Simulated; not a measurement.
# F6MgPd, PBE: a self-consistent calculation at fixed positions

Program: an electronic-structure code (development build), plane waves with its own PAW datasets. The cell is strained, with displaced atoms. It was generated, and needn't be a real material.

## Input

Lengths are in Å, energies in eV and positions fractional. Keys for the starting density, mixing and convergence are left out.

```yaml
crystal:
  lattice:
    - [2.523604, 4.395471, -0.028126]
    - [-2.516133, 4.391158, -0.004401]
    - [-0.023897, -2.94582, 4.545517]
  atoms:
    - { symbol: F, position: [0.235883, 0.625062, 0.753124] }
    - { symbol: F, position: [0.910455, 0.240983, 0.77632] }
    - { symbol: F, position: [0.637627, 0.923353, 0.77837] }
    - { symbol: F, position: [0.732645, 0.380732, 0.227288] }
    - { symbol: F, position: [0.08665, 0.730913, 0.187983] }
    - { symbol: F, position: [0.372186, 0.099193, 0.237231] }
    - { symbol: Mg, position: [0.471639, 0.495899, 0.490019] }
    - { symbol: Pd, position: [0.003609, 0.996582, 0.008943] }
kpoints:
  mp_grid: { grid: [4, 4, 4], shift: [0.5, 0.5, 0.0] }
magnetization:
  spin_polarized: false
scf:
  occupations: { method: gaussian, width: 0.0464 }
  lower_state_search: "off"
hamiltonian:
  pseudopotentials: { kind: paw }
  xc: pbe
basis:
  ecutwfc: 420
```

## Result

- Free energy: -13746.2294 eV per cell, -1718.2787 eV per atom (its zero depends on the PAW datasets)
- Energy extrapolated to zero smearing: -13746.2294 eV per cell
- Valence electrons: 70
- k-points at the start of the run: 32
- Spin: not polarised

Electrons near each atom are the smooth valence density's integral over a sphere (radii in Å: F 0.96, Mg 1.40, Pd 1.40). The spheres may overlap, only waves up to 11 Å⁻¹ are summed, and the values aren't ionic charges.

| Atom | Electrons |
|---|---|
| F 1 | 6.72 |
| F 2 | 6.71 |
| F 3 | 6.78 |
| F 4 | 6.70 |
| F 5 | 6.79 |
| F 6 | 6.77 |
| Mg 7 | 9.31 |
| Pd 8 | 18.71 |

Long-wave Fourier components of the smooth valence density, as its integral over the cell times exp(-iG·r), in electrons:

| h k l | d, Å | Re | Im |
|---|---|---|---|
| 0 0 1 | 4.534 | 12.2 | -0.92 |
| 1 1 -1 | 4.190 | 8.65 | -0.20 |
| 0 1 0 | 4.165 | 7.03 | -0.58 |
| 1 0 0 | 4.150 | 8.01 | -1.36 |
| 1 0 -1 | 3.699 | 25.0 | 0.06 |
| 1 1 0 | 3.678 | 23.1 | 3.96 |
| 0 1 -1 | 3.668 | 23.8 | 0.24 |
| 1 1 -2 | 2.699 | 12.3 | 3.06 |
| 0 1 1 | 2.689 | 14.7 | 2.32 |
| 1 0 1 | 2.670 | 15.6 | 2.75 |
| 2 1 -1 | 2.534 | -0.60 | 2.36 |
| 1 2 -1 | 2.530 | 4.61 | 1.80 |
| 1 -1 0 | 2.520 | 2.40 | 0.11 |
| 1 0 -2 | 2.323 | 4.92 | 1.94 |

This state isn't known to be the ground state.
